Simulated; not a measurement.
# Pb2Ni3S2, r2SCAN: a self-consistent calculation at fixed positions

Program: an electronic-structure code (development build), plane waves with its own PAW datasets. The cell is strained, with displaced atoms. It was generated, and needn't be a real material.

## Input

Lengths are in Å, energies in eV and positions fractional. Keys for the starting density, mixing and convergence are left out.

```yaml
crystal:
  lattice:
    - [2.783865, -1.614349, -4.571427]
    - [-0.01782, 3.217477, -4.578368]
    - [2.814828, 1.611649, 4.591342]
  atoms:
    - { symbol: Pb, position: [0.995781, 0.963911, 0.012633] }
    - { symbol: Pb, position: [0.507134, 0.436341, 0.495188] }
    - { symbol: Ni, position: [0.538432, 0.984213, 0.518113] }
    - { symbol: Ni, position: [0.017187, 0.445131, 0.480659] }
    - { symbol: Ni, position: [0.007077, 0.983804, 0.509487] }
    - { symbol: S, position: [0.32357, 0.231594, 0.858087] }
    - { symbol: S, position: [0.757219, 0.676325, 0.141663] }
kpoints:
  mp_grid: { grid: [4, 4, 4], shift: [0.0, 0.0, 0.5] }
magnetization:
  spin_polarized: false
scf:
  occupations: { method: fermi_dirac }
  lower_state_search: "off"
hamiltonian:
  pseudopotentials: { kind: paw }
  xc: r2scan
basis:
  ecutwfc: 500
```

## Result

- Free energy: -43191.0623 eV per cell, -6170.1518 eV per atom (its zero depends on the PAW datasets)
- Energy extrapolated to zero smearing: -43191.0026 eV per cell
- Valence electrons: 94
- k-points at the start of the run: 32
- Spin: not polarised

Electrons near each atom are the smooth valence density's integral over a sphere (radii in Å: Pb 1.40, Ni 1.38, S 1.32). The spheres may overlap, only waves up to 11 Å⁻¹ are summed, and the values aren't ionic charges.

| Atom | Electrons |
|---|---|
| Pb 1 | 12.03 |
| Pb 2 | 12.08 |
| Ni 3 | 17.77 |
| Ni 4 | 17.66 |
| Ni 5 | 17.79 |
| S 6 | 5.42 |
| S 7 | 5.39 |

Long-wave Fourier components of the smooth valence density, as its integral over the cell times exp(-iG·r), in electrons:

| h k l | d, Å | Re | Im |
|---|---|---|---|
| 1 1 -1 | 4.580 | 13.3 | -0.50 |
| 0 0 1 | 4.576 | -41.9 | -0.30 |
| 1 0 0 | 4.562 | 14.5 | 2.54 |
| 0 1 0 | 4.555 | 15.7 | -4.30 |
| 0 1 -1 | 3.970 | -3.48 | 2.13 |
| 1 0 -1 | 3.954 | -2.54 | 3.25 |
| 1 1 0 | 3.945 | -3.55 | 4.85 |
| 1 1 -2 | 2.811 | 2.24 | 6.18 |
| 1 0 1 | 2.799 | 2.68 | -4.67 |
| 1 2 -1 | 2.798 | 3.79 | 1.85 |
| 2 1 -1 | 2.795 | 4.86 | 6.00 |
| 1 -1 0 | 2.793 | 5.65 | 1.59 |
| 0 1 1 | 2.790 | 1.36 | 10.4 |
| 1 2 -2 | 2.396 | 13.5 | 5.56 |

This state isn't known to be the ground state.
